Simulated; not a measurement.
# Au5Eu, r2SCAN: a self-consistent calculation at fixed positions

Program: an electronic-structure code (development build), plane waves with its own PAW datasets. The cell matches entry 1510555 of the Crystallography Open Database, at 1.046 times its volume per atom.

## Input

Lengths are in Å, energies in eV and positions fractional. Keys for the starting density, mixing and convergence are left out.

```yaml
crystal:
  lattice:
    - [5.66110513, 0.0, 0.0]
    - [-2.83055257, 4.90266324, 0.0]
    - [0.0, 0.0, 4.64482711]
  atoms:
    - { symbol: Au, position: [0.3333, 0.6667, 0.0] }
    - { symbol: Au, position: [0.6666, 0.3333, 0.0] }
    - { symbol: Eu, position: [0.0, 0.0, 0.0] }
    - { symbol: Au, position: [0.5, 0.0, 0.5] }
    - { symbol: Au, position: [0.5, 0.5, 0.5] }
    - { symbol: Au, position: [0.0, 0.5, 0.5] }
kpoints:
  mp_grid: { grid: [4, 4, 4], shift: [0.0, 0.0, 0.5] }
magnetization:
  spin_polarized: false
scf:
  occupations: { method: fermi_dirac }
  lower_state_search: standard
hamiltonian:
  pseudopotentials: { kind: paw }
  xc: r2scan
basis:
  ecutwfc: 500
```

## Result

- Free energy: -74592.8431 eV per cell, -12432.1405 eV per atom (its zero depends on the PAW datasets)
- Energy extrapolated to zero smearing: -74592.7248 eV per cell
- Valence electrons: 112
- k-points at the start of the run: 32 (the crystal's symmetry wasn't imposed)
- Spin: not polarised

Electrons near each atom are the smooth valence density's integral over a sphere (radii in Å: Au 1.40, Eu 1.40). The spheres may overlap, only waves up to 11 Å⁻¹ are summed, and the values aren't ionic charges.

| Atom | Electrons |
|---|---|
| Au 1 | 17.89 |
| Au 2 | 17.89 |
| Eu 3 | 14.59 |
| Au 4 | 17.88 |
| Au 5 | 17.88 |
| Au 6 | 17.88 |

Long-wave Fourier components of the smooth valence density, as its integral over the cell times exp(-iG·r), in electrons:

| h k l | d, Å | Re | Im |
|---|---|---|---|
| 0 1 0 | 4.903 | -18.3 | 0.00 |
| 1 -1 0 | 4.903 | -18.3 | 0.00 |
| 1 0 0 | 4.903 | -18.3 | 0.00 |
| 0 0 1 | 4.645 | -2.50 | 0.00 |
| 0 1 1 | 3.372 | 10.5 | 0.00 |
| 0 1 -1 | 3.372 | 10.5 | 0.00 |
| 1 -1 1 | 3.372 | 10.5 | 0.00 |
| 1 -1 -1 | 3.372 | 10.5 | 0.00 |
| 1 0 1 | 3.372 | 10.5 | 0.00 |
| 1 0 -1 | 3.372 | 10.5 | 0.00 |
| 1 -2 0 | 2.831 | 20.1 | 0.01 |
| 1 1 0 | 2.831 | 20.1 | 0.01 |
| 2 -1 0 | 2.831 | 20.1 | 0.01 |
| 0 2 0 | 2.451 | 26.8 | 0.00 |

This state isn't known to be the ground state.
